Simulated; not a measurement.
# La4Re2, r2SCAN: a self-consistent calculation at fixed positions

Program: an electronic-structure code (development build), plane waves with its own PAW datasets. The cell is a known structure type with other elements put in, at an estimated volume. It was generated, and needn't be a real material.

## Input

Lengths are in Å, energies in eV and positions fractional. Keys for the starting density, mixing and convergence are left out.

```yaml
crystal:
  lattice:
    - [0.0, 4.66050997, 0.0]
    - [4.66050997, 0.0, 0.0]
    - [2.33025449, 2.33025449, -8.22333452]
  atoms:
    - { symbol: La, position: [0.5, 0.0, 0.0] }
    - { symbol: La, position: [0.0, 0.5, 0.0] }
    - { symbol: La, position: [0.329, 0.329, 0.342] }
    - { symbol: La, position: [0.671, 0.671, 0.658] }
    - { symbol: Re, position: [0.138, 0.138, 0.724] }
    - { symbol: Re, position: [0.862, 0.862, 0.276] }
kpoints:
  mp_grid: { grid: [4, 4, 3], shift: [0.0, 0.0, 0.0] }
magnetization:
  spin_polarized: false
scf:
  occupations: { method: fermi_dirac }
  lower_state_search: "off"
hamiltonian:
  pseudopotentials: { kind: paw }
  xc: r2scan
basis:
  ecutwfc: 500
```

## Result

- Free energy: -46816.6921 eV per cell, -7802.7820 eV per atom (its zero depends on the PAW datasets)
- Energy extrapolated to zero smearing: -46816.5895 eV per cell
- Valence electrons: 74
- k-points at the start of the run: 17
- Spin: not polarised

Electrons near each atom are the smooth valence density's integral over a sphere (radii in Å: La 1.40, Re 1.40). The spheres may overlap, only waves up to 11 Å⁻¹ are summed, and the values aren't ionic charges.

| Atom | Electrons |
|---|---|
| La 1 | 8.38 |
| La 2 | 8.38 |
| La 3 | 8.21 |
| La 4 | 8.21 |
| Re 5 | 13.47 |
| Re 6 | 13.47 |

Long-wave Fourier components of the smooth valence density, as its integral over the cell times exp(-iG·r), in electrons:

| h k l | d, Å | Re | Im |
|---|---|---|---|
| 0 0 1 | 8.223 | 4.08 | 0.00 |
| 0 1 0 | 4.484 | 8.45 | 0.00 |
| 1 0 0 | 4.484 | 8.45 | 0.00 |
| 0 1 1 | 4.484 | 8.46 | 0.00 |
| 1 0 1 | 4.484 | 8.46 | 0.00 |
| 0 0 2 | 4.112 | -13.2 | 0.00 |
| 0 1 -1 | 3.551 | -6.42 | 0.00 |
| 1 0 -1 | 3.551 | -6.42 | 0.00 |
| 0 1 2 | 3.551 | -6.42 | 0.00 |
| 1 0 2 | 3.551 | -6.42 | 0.00 |
| 1 1 1 | 3.296 | 18.1 | 0.00 |
| 1 -1 0 | 3.296 | 18.1 | 0.00 |
| 1 1 0 | 3.059 | -15.3 | 0.00 |
| 1 1 2 | 3.059 | -15.3 | 0.00 |

This state isn't known to be the ground state.
